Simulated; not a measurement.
# La2Se4, HSE06: a self-consistent calculation at fixed positions

Program: an electronic-structure code (development build), plane waves with its own PAW datasets. The cell is a known structure type with other elements put in, then strained and with its atoms displaced. It was generated, and needn't be a real material.

## Input

Lengths are in Å, energies in eV and positions fractional. Keys for the starting density, mixing and convergence are left out.

```yaml
crystal:
  lattice:
    - [3.733356, 0.015556, 0.004442]
    - [-1.853206, 3.263245, 0.00278]
    - [0.016183, 0.021039, 13.660542]
  atoms:
    - { symbol: La, position: [0.990064, 0.004893, 0.23984] }
    - { symbol: La, position: [0.001739, 0.002329, 0.759399] }
    - { symbol: Se, position: [0.304279, 0.639788, 0.36142] }
    - { symbol: Se, position: [0.663509, 0.387909, 0.878014] }
    - { symbol: Se, position: [0.316696, 0.597697, 0.106714] }
    - { symbol: Se, position: [0.6441, 0.343061, 0.608121] }
kpoints:
  mp_grid: { grid: [4, 3, 1], shift: [0, 0, 0] }
magnetization:
  spin_polarized: false
scf:
  occupations: { method: fermi_dirac }
hamiltonian:
  pseudopotentials: { kind: paw }
  xc: hse06
basis:
  ecutwfc: 420
```

## Result

The hybrid ran on the mesh above. Its free energy and density were then corrected to a 6×6×2 mesh, by adding the change that a PBE run showed between the two meshes.

- Free energy: -34396.0089 eV per cell, -5732.6682 eV per atom (its zero depends on the PAW datasets)
- Valence electrons: 86
- k-points at the start of the run: 7
- Spin: not polarised

Electrons near each atom are the smooth valence density's integral over a sphere (radii in Å: La 1.40, Se 1.40). The spheres may overlap, only waves up to 11 Å⁻¹ are summed, and the values aren't ionic charges.

| Atom | Electrons |
|---|---|
| La 1 | 8.50 |
| La 2 | 8.43 |
| Se 3 | 15.17 |
| Se 4 | 15.26 |
| Se 5 | 15.06 |
| Se 6 | 14.89 |

Long-wave Fourier components of the smooth valence density, as its integral over the cell times exp(-iG·r), in electrons:

| h k l | d, Å | Re | Im |
|---|---|---|---|
| 0 0 1 | 13.661 | 2.55 | -1.02 |
| 0 0 2 | 6.830 | -12.7 | 0.45 |
| 0 0 3 | 4.553 | 0.42 | 3.06 |
| 0 0 4 | 3.415 | -34.8 | -13.1 |
| 0 1 0 | 3.271 | -22.6 | -1.79 |
| 1 0 0 | 3.254 | -12.3 | -2.20 |
| 1 -1 0 | 3.231 | -4.39 | -0.72 |
| 0 1 1 | 3.183 | 18.4 | 2.87 |
| 0 1 -1 | 3.179 | -25.2 | 0.18 |
| 1 0 1 | 3.168 | -26.1 | -3.82 |
| 1 0 -1 | 3.163 | 27.2 | 1.60 |
| 1 -1 1 | 3.145 | 33.2 | 5.02 |
| 1 -1 -1 | 3.144 | -25.2 | 0.43 |
| 0 1 2 | 2.954 | -13.9 | -2.65 |

This state isn't known to be the ground state.
